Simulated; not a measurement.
# Rh2Bi4SnCo2Nb, a composed functional: a self-consistent calculation at fixed positions

Program: an electronic-structure code (development build), plane waves with its own PAW datasets. The cell is a stack of two films. It was generated, and needn't be a real material.

## Input

Lengths are in Å, energies in eV and positions fractional. Keys for the starting density, mixing and convergence are left out.

```yaml
crystal:
  lattice:
    - [6.417346, -0.014742, -0.017714]
    - [-0.60024, -4.081258, 0.015677]
    - [-0.022358, -0.027717, 8.152575]
  atoms:
    - { symbol: Rh, position: [0.932773, 0.012061, 0.409409] }
    - { symbol: Rh, position: [0.936389, 0.493412, 0.24114] }
    - { symbol: Bi, position: [0.262516, 0.190351, 0.21416] }
    - { symbol: Bi, position: [0.64576, 0.359032, 0.467446] }
    - { symbol: Bi, position: [0.735295, 0.871949, 0.10407] }
    - { symbol: Bi, position: [0.18482, 0.62217, 0.567747] }
    - { symbol: Sn, position: [0.363077, 0.311762, 0.850699] }
    - { symbol: Co, position: [0.109616, 0.810994, 0.842462] }
    - { symbol: Co, position: [0.597436, 0.82606, 0.809582] }
    - { symbol: Nb, position: [0.884452, 0.33047, 0.836675] }
kpoints:
  mp_grid: { grid: [3, 5, 3], shift: [0.5, 0.5, 0.5] }
magnetization:
  spin_polarized: false
scf:
  occupations: { method: fermi_dirac }
  lower_state_search: "off"
hamiltonian:
  pseudopotentials: { kind: paw }
  xc:
    exchange: { pbe: { weight: 1.0, kappa: 0.999, mu: 0.2635 } }
    correlation: lda
basis:
  ecutwfc: 420
```

## Result

- Free energy: -84383.5270 eV per cell, -8438.3527 eV per atom (its zero depends on the PAW datasets)
- Energy extrapolated to zero smearing: -84383.3887 eV per cell
- Valence electrons: 155
- k-points at the start of the run: 23
- Spin: not polarised

Electrons near each atom are the smooth valence density's integral over a sphere (radii in Å: Rh 1.40, Bi 1.40, Sn 1.40, Co 1.39, Nb 1.40). The spheres may overlap, only waves up to 11 Å⁻¹ are summed, and the values aren't ionic charges.

| Atom | Electrons |
|---|---|
| Rh 1 | 16.64 |
| Rh 2 | 16.76 |
| Bi 3 | 12.96 |
| Bi 4 | 12.98 |
| Bi 5 | 13.13 |
| Bi 6 | 13.02 |
| Sn 7 | 12.50 |
| Co 8 | 17.01 |
| Co 9 | 16.70 |
| Nb 10 | 11.34 |

Long-wave Fourier components of the smooth valence density, as its integral over the cell times exp(-iG·r), in electrons:

| h k l | d, Å | Re | Im |
|---|---|---|---|
| 0 0 1 | 8.152 | 4.21 | 6.08 |
| 1 0 0 | 6.351 | 22.7 | 7.76 |
| 1 0 -1 | 5.021 | -19.0 | 15.5 |
| 1 0 1 | 4.999 | 4.68 | -17.6 |
| 0 1 0 | 4.083 | 0.79 | 4.43 |
| 0 0 2 | 4.076 | -21.3 | 33.0 |
| 1 -1 0 | 3.683 | 2.05 | -0.75 |
| 0 1 1 | 3.660 | -10.7 | 8.74 |
| 0 1 -1 | 3.640 | 26.6 | 7.36 |
| 1 0 -2 | 3.437 | -2.03 | 0.00 |
| 1 0 2 | 3.424 | -9.26 | 12.7 |
| 1 -1 -1 | 3.367 | 11.7 | 12.1 |
| 1 -1 1 | 3.345 | 0.64 | -7.35 |
| 1 1 0 | 3.230 | -5.34 | 10.4 |

This state isn't known to be the ground state.
